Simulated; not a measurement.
# Se8Ni4La4, PBE: a self-consistent calculation at fixed positions

Program: an electronic-structure code (development build), plane waves with its own PAW datasets. The cell is a known structure type with other elements put in, at an estimated volume. It was generated, and needn't be a real material.

## Input

Lengths are in Å, energies in eV and positions fractional. Keys for the starting density, mixing and convergence are left out.

```yaml
crystal:
  lattice:
    - [4.347464, 0.0, 5.330733]
    - [0.0, 7.581679, 0.0]
    - [-4.811618, 0.0, 5.330733]
  atoms:
    - { symbol: Se, position: [0.5877, 0.228, 0.9981] }
    - { symbol: Se, position: [0.4123, 0.728, 0.5019] }
    - { symbol: Se, position: [0.4123, 0.772, 0.0019] }
    - { symbol: Se, position: [0.5877, 0.272, 0.4981] }
    - { symbol: Se, position: [0.0858, 0.3822, 0.2204] }
    - { symbol: Se, position: [0.9142, 0.8822, 0.2796] }
    - { symbol: Se, position: [0.9142, 0.6178, 0.7796] }
    - { symbol: Se, position: [0.0858, 0.1178, 0.7204] }
    - { symbol: Ni, position: [0.91, 0.1523, 0.0695] }
    - { symbol: Ni, position: [0.09, 0.6523, 0.4305] }
    - { symbol: Ni, position: [0.09, 0.8477, 0.9305] }
    - { symbol: Ni, position: [0.91, 0.3477, 0.5695] }
    - { symbol: La, position: [0.307, 0.0546, 0.3024] }
    - { symbol: La, position: [0.693, 0.5546, 0.1976] }
    - { symbol: La, position: [0.693, 0.9454, 0.6976] }
    - { symbol: La, position: [0.307, 0.4454, 0.8024] }
kpoints:
  mp_grid: { grid: [3, 3, 3], shift: [0.0, 0.5, 0.0] }
magnetization:
  spin_polarized: false
scf:
  occupations: { method: gaussian, width: 0.0199 }
  lower_state_search: "off"
hamiltonian:
  pseudopotentials: { kind: paw }
  xc: pbe
basis:
  ecutwfc: 420
```

## Result

- Free energy: -92130.9627 eV per cell, -5758.1852 eV per atom (its zero depends on the PAW datasets)
- Energy extrapolated to zero smearing: -92130.9593 eV per cell
- Valence electrons: 244
- k-points at the start of the run: 10
- Spin: not polarised

Electrons near each atom are the smooth valence density's integral over a sphere (radii in Å: Se 1.40, Ni 1.38, La 1.40). The spheres may overlap, only waves up to 11 Å⁻¹ are summed, and the values aren't ionic charges.

| Atom | Electrons |
|---|---|
| Se 1 | 15.18 |
| Se 2 | 15.18 |
| Se 3 | 15.18 |
| Se 4 | 15.18 |
| Se 5 | 15.11 |
| Se 6 | 15.11 |
| Se 7 | 15.11 |
| Se 8 | 15.11 |
| Ni 9 | 17.45 |
| Ni 10 | 17.45 |
| Ni 11 | 17.45 |
| Ni 12 | 17.45 |
| La 13 | 8.21 |
| La 14 | 8.21 |
| La 15 | 8.21 |
| La 16 | 8.21 |

Long-wave Fourier components of the smooth valence density, as its integral over the cell times exp(-iG·r), in electrons:

| h k l | d, Å | Re | Im |
|---|---|---|---|
| 1 0 0 | 6.799 | 45.2 | 0.00 |
| 0 1 1 | 5.182 | 24.9 | 0.00 |
| 0 1 -1 | 5.182 | 24.9 | 0.00 |
| 1 1 0 | 5.062 | 28.7 | 0.00 |
| 1 -1 0 | 5.062 | -28.7 | 0.00 |
| 1 1 1 | 4.361 | 23.9 | 0.00 |
| 1 -1 1 | 4.361 | 23.9 | 0.00 |
| 1 1 -1 | 3.917 | 9.93 | 0.00 |
| 1 -1 -1 | 3.917 | 9.93 | 0.00 |
| 0 2 0 | 3.791 | -46.4 | 0.00 |
| 0 0 2 | 3.549 | 24.7 | 0.00 |
| 2 0 0 | 3.400 | 53.4 | 0.00 |
| 1 0 2 | 3.362 | -15.9 | 0.00 |
| 0 2 1 | 3.344 | 11.6 | 0.00 |

This state isn't known to be the ground state.
